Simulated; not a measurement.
# Ag4S5Te2, r2SCAN: a self-consistent calculation at fixed positions

Program: an electronic-structure code (development build), plane waves with its own PAW datasets. The cell is a crystal's, with a point defect. It was generated, and needn't be a real material.

## Input

Lengths are in Å, energies in eV and positions fractional. Keys for the starting density, mixing and convergence are left out.

```yaml
crystal:
  lattice:
    - [3.322706, 5.743709, 0.032372]
    - [3.500108, -5.84774, -0.06782]
    - [3.238183, -0.109481, -7.147632]
  atoms:
    - { symbol: Ag, position: [0.482864, 0.942304, 0.890818] }
    - { symbol: Ag, position: [0.918596, 0.461225, 0.379956] }
    - { symbol: S, position: [0.783599, 0.034612, 0.579395] }
    - { symbol: S, position: [0.053163, 0.829058, 0.039249] }
    - { symbol: Ag, position: [0.174595, 0.28779, 0.9252] }
    - { symbol: Ag, position: [0.268386, 0.144247, 0.415343] }
    - { symbol: Te, position: [0.607521, 0.795784, 0.400631] }
    - { symbol: Te, position: [0.801075, 0.572291, 0.90278] }
    - { symbol: S, position: [0.752523, 0.21845, 0.023136] }
    - { symbol: S, position: [0.521377, 0.410561, 0.598883] }
    - { symbol: S, position: [0.392076, 0.504405, 0.087477] }
kpoints:
  mp_grid: { grid: [4, 3, 3], shift: [0.5, 0.0, 0.0] }
magnetization:
  spin_polarized: false
scf:
  occupations: { method: fermi_dirac }
  lower_state_search: "off"
hamiltonian:
  pseudopotentials: { kind: paw }
  xc: r2scan
total_charge: -1
basis:
  ecutwfc: 500
```

## Result

- Free energy: -48925.1714 eV per cell, -4447.7429 eV per atom (its zero depends on the PAW datasets)
- Energy extrapolated to zero smearing: -48925.1038 eV per cell
- Valence electrons: 139
- k-points at the start of the run: 18
- Spin: not polarised

Electrons near each atom are the smooth valence density's integral over a sphere (radii in Å: Ag 1.40, S 1.32, Te 1.40). The spheres may overlap, only waves up to 11 Å⁻¹ are summed, and the values aren't ionic charges.

| Atom | Electrons |
|---|---|
| Ag 1 | 18.09 |
| Ag 2 | 17.92 |
| S 3 | 5.36 |
| S 4 | 5.37 |
| Ag 5 | 18.14 |
| Ag 6 | 17.87 |
| Te 7 | 14.09 |
| Te 8 | 14.24 |
| S 9 | 5.55 |
| S 10 | 5.32 |
| S 11 | 5.38 |

Long-wave Fourier components of the smooth valence density, as its integral over the cell times exp(-iG·r), in electrons:

| h k l | d, Å | Re | Im |
|---|---|---|---|
| 0 0 1 | 7.130 | 7.17 | -1.28 |
| 1 -1 0 | 5.793 | 2.54 | -0.73 |
| 0 1 0 | 5.514 | -3.29 | -12.7 |
| 0 1 1 | 5.481 | -2.36 | 7.88 |
| 1 0 0 | 5.419 | -5.34 | 1.16 |
| 1 0 1 | 5.325 | -0.11 | -15.5 |
| 1 -1 -1 | 4.534 | -3.52 | 4.11 |
| 1 -1 1 | 4.459 | -7.22 | 2.66 |
| 0 1 -1 | 3.731 | -2.02 | -4.82 |
| 1 0 -1 | 3.722 | 0.31 | 2.51 |
| 0 1 2 | 3.701 | 6.55 | -9.48 |
| 1 0 2 | 3.632 | 3.39 | -4.49 |
| 0 0 2 | 3.565 | 36.3 | 60.0 |
| 1 1 1 | 3.410 | -3.44 | 4.65 |

This state isn't known to be the ground state.
